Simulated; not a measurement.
# Rb2H4O4, a composed functional: a self-consistent calculation at fixed positions

Program: an electronic-structure code (development build), plane waves with its own PAW datasets. The cell is a known structure type with other elements put in, at an estimated volume. It was generated, and needn't be a real material.

## Input

Lengths are in Å, energies in eV and positions fractional. Keys for the starting density, mixing and convergence are left out.

```yaml
crystal:
  lattice:
    - [-0.101406, 0.0, 3.821299]
    - [6.360596, 0.0, 0.0]
    - [3.129595, 5.740146, 1.910649]
  atoms:
    - { symbol: Rb, position: [0.84746, 0.84746, 0.30508] }
    - { symbol: Rb, position: [0.15254, 0.15254, 0.69492] }
    - { symbol: H, position: [0.162532, 0.675914, 0.67609] }
    - { symbol: H, position: [0.838622, 0.352004, 0.32391] }
    - { symbol: H, position: [0.832, 0.5, 0.0] }
    - { symbol: O, position: [0.489, 0.115, 0.0] }
    - { symbol: O, position: [0.2154, 0.5994, 0.5592] }
    - { symbol: O, position: [0.7746, 0.1586, 0.4408] }
    - { symbol: H, position: [0.25, 0.666, 0.0] }
    - { symbol: O, position: [0.942, 0.687, 0.0] }
kpoints:
  mp_grid: { grid: [5, 3, 3], shift: [0.0, 0.5, 0.0] }
magnetization:
  spin_polarized: false
scf:
  occupations: { method: gaussian, width: 0.1597 }
  lower_state_search: "off"
hamiltonian:
  pseudopotentials: { kind: paw }
  xc: { exchange: r2scan, correlation: pbe }
basis:
  ecutwfc: 500
```

## Result

- Free energy: -8886.8138 eV per cell, -888.6814 eV per atom (its zero depends on the PAW datasets)
- Energy extrapolated to zero smearing: -8886.7275 eV per cell
- Valence electrons: 46
- k-points at the start of the run: 23
- Spin: not polarised

Electrons near each atom are the smooth valence density's integral over a sphere (radii in Å: Rb 1.40, H 0.66, O 0.95). The spheres may overlap, only waves up to 11 Å⁻¹ are summed, and the values aren't ionic charges.

| Atom | Electrons |
|---|---|
| Rb 1 | 7.58 |
| Rb 2 | 7.58 |
| H 3 | 0.81 |
| H 4 | 0.81 |
| H 5 | 0.56 |
| O 6 | 5.33 |
| O 7 | 5.66 |
| O 8 | 5.66 |
| H 9 | 0.64 |
| O 10 | 5.65 |

Long-wave Fourier components of the smooth valence density, as its integral over the cell times exp(-iG·r), in electrons:

| h k l | d, Å | Re | Im |
|---|---|---|---|
| 0 0 1 | 5.740 | -3.37 | 0.00 |
| 0 1 0 | 5.562 | 6.67 | 0.60 |
| 0 1 1 | 5.562 | 6.67 | 0.60 |
| 1 0 1 | 3.626 | 8.49 | 1.41 |
| 1 0 0 | 3.626 | 8.49 | 1.41 |
| 1 -1 0 | 3.314 | -3.01 | -2.07 |
| 0 1 2 | 3.279 | -3.32 | 5.14 |
| 0 1 -1 | 3.279 | -3.32 | 5.14 |
| 1 1 1 | 3.238 | -5.40 | -0.47 |
| 0 2 1 | 3.179 | 8.14 | 1.10 |
| 1 -1 1 | 2.870 | 0.08 | -13.0 |
| 1 -1 -1 | 2.870 | 0.08 | -13.0 |
| 0 0 2 | 2.870 | 9.24 | 0.00 |
| 1 1 0 | 2.820 | -2.72 | 11.3 |

This state isn't known to be the ground state.
